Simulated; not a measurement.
# HfCl2O2H4, PBE: a self-consistent calculation at fixed positions

Program: an electronic-structure code (development build), plane waves with its own PAW datasets. The cell is a known structure type with other elements put in, then strained and with its atoms displaced. It was generated, and needn't be a real material.

## Input

Lengths are in Å, energies in eV and positions fractional. Keys for the starting density, mixing and convergence are left out.

```yaml
crystal:
  lattice:
    - [3.884383, 4.539768, -0.003675]
    - [3.793532, -4.463278, -0.077748]
    - [0.616684, -0.024969, -3.804019]
  atoms:
    - { symbol: Hf, position: [0.995113, 0.982907, 0.019076] }
    - { symbol: Cl, position: [0.224867, 0.240551, 0.426227] }
    - { symbol: Cl, position: [0.756878, 0.754447, 0.552833] }
    - { symbol: O, position: [0.230239, 0.751338, 0.000194] }
    - { symbol: O, position: [0.769612, 0.240142, 0.99239] }
    - { symbol: H, position: [0.383495, 0.755481, 0.913642] }
    - { symbol: H, position: [0.223408, 0.597996, 0.133524] }
    - { symbol: H, position: [0.594063, 0.228742, 0.101889] }
    - { symbol: H, position: [0.76896, 0.406746, 0.917661] }
kpoints:
  mp_grid: { grid: [3, 3, 5], shift: [0.5, 0.0, 0.5] }
magnetization:
  spin_polarized: false
scf:
  occupations: { method: fermi_dirac }
  lower_state_search: "off"
hamiltonian:
  pseudopotentials: { kind: paw }
  xc: pbe
basis:
  ecutwfc: 420
```

## Result

- Free energy: -19081.7871 eV per cell, -2120.1986 eV per atom (its zero depends on the PAW datasets)
- Energy extrapolated to zero smearing: -19081.7301 eV per cell
- Valence electrons: 56
- k-points at the start of the run: 23
- Spin: not polarised

Electrons near each atom are the smooth valence density's integral over a sphere (radii in Å: Hf 1.40, Cl 1.28, O 0.95, H 0.66). The spheres may overlap, only waves up to 11 Å⁻¹ are summed, and the values aren't ionic charges.

| Atom | Electrons |
|---|---|
| Hf 1 | 24.05 |
| Cl 2 | 6.24 |
| Cl 3 | 6.27 |
| O 4 | 6.08 |
| O 5 | 5.93 |
| H 6 | 1.12 |
| H 7 | 1.04 |
| H 8 | 0.80 |
| H 9 | 1.00 |

Long-wave Fourier components of the smooth valence density, as its integral over the cell times exp(-iG·r), in electrons:

| h k l | d, Å | Re | Im |
|---|---|---|---|
| 1 0 0 | 5.856 | 24.4 | 0.72 |
| 0 1 0 | 5.728 | 22.4 | 2.44 |
| 1 -1 0 | 4.500 | 19.1 | -1.00 |
| 0 0 1 | 3.797 | 23.1 | -2.90 |
| 1 1 0 | 3.782 | 21.7 | 2.43 |
| 0 1 1 | 3.391 | 15.0 | -0.44 |
| 1 0 1 | 3.378 | 14.8 | -2.09 |
| 1 0 -1 | 3.023 | 20.4 | 2.56 |
| 0 1 -1 | 2.979 | 18.9 | 3.73 |
| 1 1 1 | 2.942 | 33.4 | 1.50 |
| 2 0 0 | 2.928 | 1.14 | 0.27 |
| 1 -1 -1 | 2.926 | 1.04 | 1.14 |
| 1 -1 1 | 2.878 | 1.11 | -3.92 |
| 0 2 0 | 2.864 | 0.58 | 2.83 |

This state isn't known to be the ground state.
